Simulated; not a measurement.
# O6Pb2Ti2, r2SCAN: a self-consistent calculation at fixed positions

Program: an electronic-structure code (development build), plane waves with its own PAW datasets. The cell matches entry 1521255 of the Crystallography Open Database, at 1.025 times its volume per atom.

## Input

Lengths are in Å, energies in eV and positions fractional. Keys for the starting density, mixing and convergence are left out.

```yaml
crystal:
  lattice:
    - [3.93615117, 3.93615117, 0.0]
    - [3.93615117, -3.93615117, 0.0]
    - [0.0, 0.0, 4.1689587]
  atoms:
    - { symbol: O, position: [0.25, 0.25, 0.613] }
    - { symbol: O, position: [0.75, 0.75, 0.613] }
    - { symbol: O, position: [0.25, 0.75, 0.613] }
    - { symbol: O, position: [0.75, 0.25, 0.613] }
    - { symbol: O, position: [0.0, 0.5, 0.1339] }
    - { symbol: O, position: [0.5, 0.0, 0.1339] }
    - { symbol: Pb, position: [0.0, 0.0, 0.0] }
    - { symbol: Pb, position: [0.5, 0.5, 0.0] }
    - { symbol: Ti, position: [0.0, 0.5, 0.5281] }
    - { symbol: Ti, position: [0.5, 0.0, 0.5281] }
kpoints:
  mp_grid: { grid: [3, 3, 4], shift: [0.5, 0.5, 0.5] }
magnetization:
  spin_polarized: true
scf:
  occupations: { method: fermi_dirac }
hamiltonian:
  pseudopotentials: { kind: paw }
  xc: r2scan
basis:
  ecutwfc: 500
```

## Result

- Free energy: -32271.3793 eV per cell, -3227.1379 eV per atom (its zero depends on the PAW datasets)
- Energy extrapolated to zero smearing: -32271.3793 eV per cell
- Valence electrons: 88
- k-points at the start of the run: 6
- Spin: collinear, with every site's spin moment under 0.01 μB

Electrons near each atom are the smooth valence density's integral over a sphere (radii in Å: O 0.95, Pb 1.40, Ti 1.40). The spheres may overlap, only waves up to 11 Å⁻¹ are summed, and the values aren't ionic charges.

| Atom | Electrons |
|---|---|
| O 1 | 5.73 |
| O 2 | 5.73 |
| O 3 | 5.73 |
| O 4 | 5.73 |
| O 5 | 5.82 |
| O 6 | 5.82 |
| Pb 7 | 11.80 |
| Pb 8 | 11.80 |
| Ti 9 | 12.34 |
| Ti 10 | 12.34 |

Long-wave Fourier components of the smooth valence density, as its integral over the cell times exp(-iG·r), in electrons:

| h k l | d, Å | Re | Im |
|---|---|---|---|
| 0 0 1 | 4.169 | -7.03 | 8.87 |
| 1 1 0 | 3.936 | -8.67 | 0.00 |
| 1 -1 0 | 3.936 | -8.67 | 0.00 |
| 1 1 1 | 2.862 | 22.0 | 4.09 |
| 1 1 -1 | 2.862 | 22.0 | -4.09 |
| 1 -1 1 | 2.862 | 22.0 | 4.09 |
| 1 -1 -1 | 2.862 | 22.0 | -4.09 |
| 0 2 0 | 2.783 | 18.6 | 0.00 |
| 2 0 0 | 2.783 | 18.6 | 0.00 |
| 0 2 1 | 2.315 | 15.6 | -13.1 |
| 0 2 -1 | 2.315 | 15.6 | 13.1 |
| 2 0 1 | 2.315 | 15.6 | -13.1 |
| 2 0 -1 | 2.315 | 15.6 | 13.1 |
| 0 0 2 | 2.084 | 19.8 | -22.7 |

This state isn't known to be the ground state.
